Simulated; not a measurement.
# TbS2Rb, PBE: a self-consistent calculation at fixed positions

Program: an electronic-structure code (development build), plane waves with its own PAW datasets. The cell is strained, with displaced atoms. It was generated, and needn't be a real material.

## Input

Lengths are in Å, energies in eV and positions fractional. Keys for the starting density, mixing and convergence are left out.

```yaml
crystal:
  lattice:
    - [2.030047, 3.620528, 0.076324]
    - [-2.105418, 3.664043, 0.057516]
    - [-2.045146, 1.380255, 7.416835]
  atoms:
    - { symbol: Tb, position: [0.461175, 0.006857, 0.515187] }
    - { symbol: S, position: [0.225214, 0.519264, 0.703374] }
    - { symbol: S, position: [0.720019, 0.480274, 0.329686] }
    - { symbol: Rb, position: [0.024816, 0.960899, 0.012706] }
kpoints:
  mp_grid: { grid: [5, 5, 3], shift: [0.5, 0.5, 0.0] }
magnetization:
  spin_polarized: false
scf:
  occupations: { method: fermi_dirac }
  lower_state_search: "off"
hamiltonian:
  pseudopotentials: { kind: paw }
  xc: pbe
basis:
  ecutwfc: 420
```

## Result

- Free energy: -15016.9735 eV per cell, -3754.2434 eV per atom (its zero depends on the PAW datasets)
- Energy extrapolated to zero smearing: -15016.5729 eV per cell
- Valence electrons: 40
- k-points at the start of the run: 38
- Spin: not polarised

Electrons near each atom are the smooth valence density's integral over a sphere (radii in Å: Tb 1.40, S 1.32, Rb 1.40). The spheres may overlap, only waves up to 11 Å⁻¹ are summed, and the values aren't ionic charges.

| Atom | Electrons |
|---|---|
| Tb 1 | 16.82 |
| S 2 | 5.35 |
| S 3 | 5.35 |
| Rb 4 | 7.48 |

Long-wave Fourier components of the smooth valence density, as its integral over the cell times exp(-iG·r), in electrons:

| h k l | d, Å | Re | Im |
|---|---|---|---|
| 0 0 1 | 7.400 | -13.6 | 1.45 |
| 0 0 2 | 3.700 | 13.2 | -2.30 |
| 0 1 1 | 3.587 | -5.98 | 2.45 |
| 1 1 0 | 3.570 | -6.74 | -1.97 |
| 1 0 0 | 3.533 | -7.69 | -3.93 |
| 1 1 1 | 3.498 | 11.2 | 0.95 |
| 0 1 0 | 3.438 | 10.9 | 0.63 |
| 1 0 -1 | 3.366 | 11.0 | 2.22 |
| 0 1 2 | 3.051 | 20.0 | -3.25 |
| 1 0 1 | 3.036 | 20.8 | 1.09 |
| 1 1 -1 | 2.992 | 19.6 | 5.36 |
| 1 1 2 | 2.869 | -4.32 | -0.49 |
| 0 1 -1 | 2.795 | -5.10 | 0.89 |
| 1 0 -2 | 2.743 | -3.13 | -3.35 |

This state isn't known to be the ground state.
